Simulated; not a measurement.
# Cu2Bi4O8, PBE: a self-consistent calculation at fixed positions

Program: an electronic-structure code (development build), plane waves with its own PAW datasets. The cell is strained, with displaced atoms. It was generated, and needn't be a real material.

## Input

Lengths are in Å, energies in eV and positions fractional. Keys for the starting density, mixing and convergence are left out.

```yaml
crystal:
  lattice:
    - [0.064786, -0.084644, 5.675946]
    - [4.142895, -4.183239, 2.947018]
    - [4.110244, 4.215374, -2.852464]
  atoms:
    - { symbol: Cu, position: [0.175526, 0.001206, 0.000551] }
    - { symbol: Cu, position: [0.677225, 0.00437, 0.007088] }
    - { symbol: Bi, position: [0.337108, 0.847715, 0.497641] }
    - { symbol: Bi, position: [0.177732, 0.508068, 0.83451] }
    - { symbol: Bi, position: [0.663899, 0.162397, 0.507206] }
    - { symbol: Bi, position: [0.814714, 0.507472, 0.163654] }
    - { symbol: O, position: [0.85854, 0.892708, 0.307114] }
    - { symbol: O, position: [0.760597, 0.699994, 0.90446] }
    - { symbol: O, position: [0.440682, 0.10158, 0.687438] }
    - { symbol: O, position: [0.560282, 0.287613, 0.101336] }
    - { symbol: O, position: [0.257217, 0.103882, 0.303409] }
    - { symbol: O, position: [0.355944, 0.697174, 0.096698] }
    - { symbol: O, position: [0.052501, 0.895992, 0.689584] }
    - { symbol: O, position: [0.9611, 0.295445, 0.897659] }
kpoints:
  mp_grid: { grid: [4, 3, 3], shift: [0.0, 0.0, 0.5] }
magnetization:
  spin_polarized: false
scf:
  occupations: { method: fermi_dirac }
  lower_state_search: "off"
hamiltonian:
  pseudopotentials: { kind: paw }
  xc: pbe
basis:
  ecutwfc: 420
```

## Result

- Free energy: -67366.7566 eV per cell, -4811.9112 eV per atom (its zero depends on the PAW datasets)
- Energy extrapolated to zero smearing: -67366.6923 eV per cell
- Valence electrons: 146
- k-points at the start of the run: 19
- Spin: not polarised

Electrons near each atom are the smooth valence density's integral over a sphere (radii in Å: Cu 1.40, Bi 1.40, O 0.95). The spheres may overlap, only waves up to 11 Å⁻¹ are summed, and the values aren't ionic charges.

| Atom | Electrons |
|---|---|
| Cu 1 | 19.68 |
| Cu 2 | 19.81 |
| Bi 3 | 12.96 |
| Bi 4 | 12.87 |
| Bi 5 | 12.92 |
| Bi 6 | 12.84 |
| O 7 | 5.69 |
| O 8 | 5.69 |
| O 9 | 5.75 |
| O 10 | 5.75 |
| O 11 | 5.74 |
| O 12 | 5.77 |
| O 13 | 5.71 |
| O 14 | 5.67 |

Long-wave Fourier components of the smooth valence density, as its integral over the cell times exp(-iG·r), in electrons:

| h k l | d, Å | Re | Im |
|---|---|---|---|
| 0 0 1 | 5.880 | 33.2 | -0.56 |
| 0 1 0 | 5.832 | 35.3 | 0.08 |
| 1 1 -1 | 4.752 | 3.07 | -0.66 |
| 1 1 0 | 4.726 | 0.01 | 0.42 |
| 1 0 -1 | 4.625 | -1.52 | -0.37 |
| 1 0 0 | 4.622 | -1.54 | -0.13 |
| 0 1 -1 | 4.155 | -0.39 | 1.02 |
| 0 1 1 | 4.126 | 0.55 | -0.57 |
| 1 2 -1 | 3.152 | -19.3 | -6.91 |
| 1 2 0 | 3.138 | 17.2 | 7.61 |
| 1 1 -2 | 3.137 | 16.1 | 8.01 |
| 1 1 1 | 3.114 | -16.5 | -7.23 |
| 1 0 -2 | 3.093 | -20.5 | -9.74 |
| 1 0 1 | 3.090 | 19.6 | 9.79 |

This state isn't known to be the ground state.
